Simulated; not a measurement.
# Zn4Sn4Na4, r2SCAN: a self-consistent calculation at fixed positions

Program: an electronic-structure code (development build), plane waves with its own PAW datasets. The cell is a known structure type with other elements put in, at an estimated volume. It was generated, and needn't be a real material.

## Input

Lengths are in Å, energies in eV and positions fractional. Keys for the starting density, mixing and convergence are left out.

```yaml
crystal:
  lattice:
    - [7.258178, 0.0, 0.0]
    - [0.0, 7.852347, 0.0]
    - [0.0, 0.0, 4.398013]
  atoms:
    - { symbol: Zn, position: [0.2067, 0.3697, 0.25] }
    - { symbol: Zn, position: [0.7933, 0.6303, 0.75] }
    - { symbol: Zn, position: [0.7067, 0.1303, 0.25] }
    - { symbol: Zn, position: [0.2933, 0.8697, 0.75] }
    - { symbol: Sn, position: [0.342, 0.0597, 0.25] }
    - { symbol: Sn, position: [0.658, 0.9403, 0.75] }
    - { symbol: Sn, position: [0.842, 0.4403, 0.25] }
    - { symbol: Sn, position: [0.158, 0.5597, 0.75] }
    - { symbol: Na, position: [0.489, 0.664, 0.25] }
    - { symbol: Na, position: [0.511, 0.336, 0.75] }
    - { symbol: Na, position: [0.989, 0.836, 0.25] }
    - { symbol: Na, position: [0.011, 0.164, 0.75] }
kpoints:
  mp_grid: { grid: [3, 3, 4], shift: [0.0, 0.0, 0.0] }
magnetization:
  spin_polarized: false
scf:
  occupations: { method: cold, width: 0.1012 }
  lower_state_search: "off"
hamiltonian:
  pseudopotentials: { kind: paw }
  xc: r2scan
basis:
  ecutwfc: 500
```

## Result

- Free energy: -43413.0204 eV per cell, -3617.7517 eV per atom (its zero depends on the PAW datasets)
- Energy extrapolated to zero smearing: -43413.0176 eV per cell
- Valence electrons: 140
- k-points at the start of the run: 12
- Spin: not polarised

Electrons near each atom are the smooth valence density's integral over a sphere (radii in Å: Zn 1.40, Sn 1.40, Na 1.40). The spheres may overlap, only waves up to 11 Å⁻¹ are summed, and the values aren't ionic charges.

| Atom | Electrons |
|---|---|
| Zn 1 | 11.35 |
| Zn 2 | 11.35 |
| Zn 3 | 11.35 |
| Zn 4 | 11.35 |
| Sn 5 | 12.38 |
| Sn 6 | 12.38 |
| Sn 7 | 12.38 |
| Sn 8 | 12.38 |
| Na 9 | 8.34 |
| Na 10 | 8.34 |
| Na 11 | 8.34 |
| Na 12 | 8.34 |

Long-wave Fourier components of the smooth valence density, as its integral over the cell times exp(-iG·r), in electrons:

| h k l | d, Å | Re | Im |
|---|---|---|---|
| 1 1 0 | 5.330 | -14.9 | 0.00 |
| 1 -1 0 | 5.330 | -14.9 | 0.00 |
| 0 2 0 | 3.926 | 12.8 | 0.00 |
| 0 1 1 | 3.837 | -17.3 | 0.00 |
| 0 1 -1 | 3.837 | 17.3 | 0.00 |
| 2 0 0 | 3.629 | -19.1 | 0.00 |
| 1 2 0 | 3.453 | 12.4 | 0.00 |
| 1 -2 0 | 3.453 | -12.4 | 0.00 |
| 1 1 1 | 3.392 | -3.43 | 0.00 |
| 1 1 -1 | 3.392 | 3.43 | 0.00 |
| 1 -1 1 | 3.392 | -3.43 | 0.00 |
| 1 -1 -1 | 3.392 | 3.43 | 0.00 |
| 2 1 0 | 3.294 | -4.85 | 0.00 |
| 2 -1 0 | 3.294 | 4.85 | 0.00 |

This state isn't known to be the ground state.
